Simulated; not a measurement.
# Sn4Ir4, PBE: a self-consistent calculation at fixed positions

Program: an electronic-structure code (development build), plane waves with its own PAW datasets. The cell is a known structure type with other elements put in, at an estimated volume. It was generated, and needn't be a real material.

## Input

Lengths are in Å, energies in eV and positions fractional. Keys for the starting density, mixing and convergence are left out.

```yaml
crystal:
  lattice:
    - [4.10943831, 0.0, 0.0]
    - [0.0, 10.61051225, 0.0]
    - [0.0, 0.0, 3.77726672]
  atoms:
    - { symbol: Sn, position: [0.115, 0.118, 0.25] }
    - { symbol: Sn, position: [0.885, 0.882, 0.75] }
    - { symbol: Sn, position: [0.615, 0.382, 0.75] }
    - { symbol: Sn, position: [0.385, 0.618, 0.25] }
    - { symbol: Ir, position: [0.478, 0.85, 0.25], spin: 1, spin_axis: [0.31242, -0.01789, -0.94977] }
    - { symbol: Ir, position: [0.522, 0.15, 0.75], spin: 1, spin_axis: [-0.43027, 0.88308, -0.18719] }
    - { symbol: Ir, position: [0.978, 0.65, 0.75], spin: 1, spin_axis: [0.09205, -0.99535, -0.02833] }
    - { symbol: Ir, position: [0.022, 0.35, 0.25], spin: 1, spin_axis: [0.65426, -0.71817, -0.23702] }
kpoints:
  mp_grid: { grid: [5, 2, 5], shift: [0.0, 0.5, 0.5] }
magnetization:
  noncollinear: true
  spin_orbit: false
scf:
  occupations: { method: fermi_dirac, width: 0.0156 }
hamiltonian:
  pseudopotentials: { kind: paw }
  xc: pbe
basis:
  ecutwfc: 420
```

## Result

- Free energy: -71833.5448 eV per cell, -8979.1931 eV per atom (its zero depends on the PAW datasets)
- Energy extrapolated to zero smearing: -71833.5420 eV per cell
- Valence electrons: 124
- k-points at the start of the run: 30
- Spin: spinor wavefunctions, with every site's spin moment under 0.01 μB

Electrons near each atom are the smooth valence density's integral over a sphere (radii in Å: Sn 1.40, Ir 1.40). The spheres may overlap, only waves up to 11 Å⁻¹ are summed, and the values aren't ionic charges.

| Atom | Electrons |
|---|---|
| Sn 1 | 12.48 |
| Sn 2 | 12.48 |
| Sn 3 | 12.48 |
| Sn 4 | 12.48 |
| Ir 5 | 16.00 |
| Ir 6 | 16.00 |
| Ir 7 | 16.00 |
| Ir 8 | 16.00 |

Long-wave Fourier components of the smooth valence density, as the integral over the cell of the density times exp(-iG·r), in electrons:

| h k l | d, Å | Re | Im |
|---|---|---|---|
| 0 2 0 | 5.305 | -13.7 | 0.00 |
| 1 1 0 | 3.832 | -6.88 | 0.00 |
| 1 -1 0 | 3.832 | -6.88 | 0.00 |
| 1 2 0 | 3.249 | -17.5 | 0.00 |
| 1 -2 0 | 3.249 | 17.5 | 0.00 |
| 0 2 1 | 3.077 | 5.85 | 0.00 |
| 0 2 -1 | 3.077 | -5.85 | 0.00 |
| 1 0 1 | 2.781 | -24.9 | 0.00 |
| 1 0 -1 | 2.781 | 24.9 | 0.00 |
| 1 1 1 | 2.690 | -43.3 | 0.00 |
| 1 1 -1 | 2.690 | 43.3 | 0.00 |
| 1 -1 1 | 2.690 | 43.3 | 0.00 |
| 1 -1 -1 | 2.690 | -43.3 | 0.00 |
| 1 3 0 | 2.681 | 19.9 | 0.00 |

This state isn't known to be the ground state.
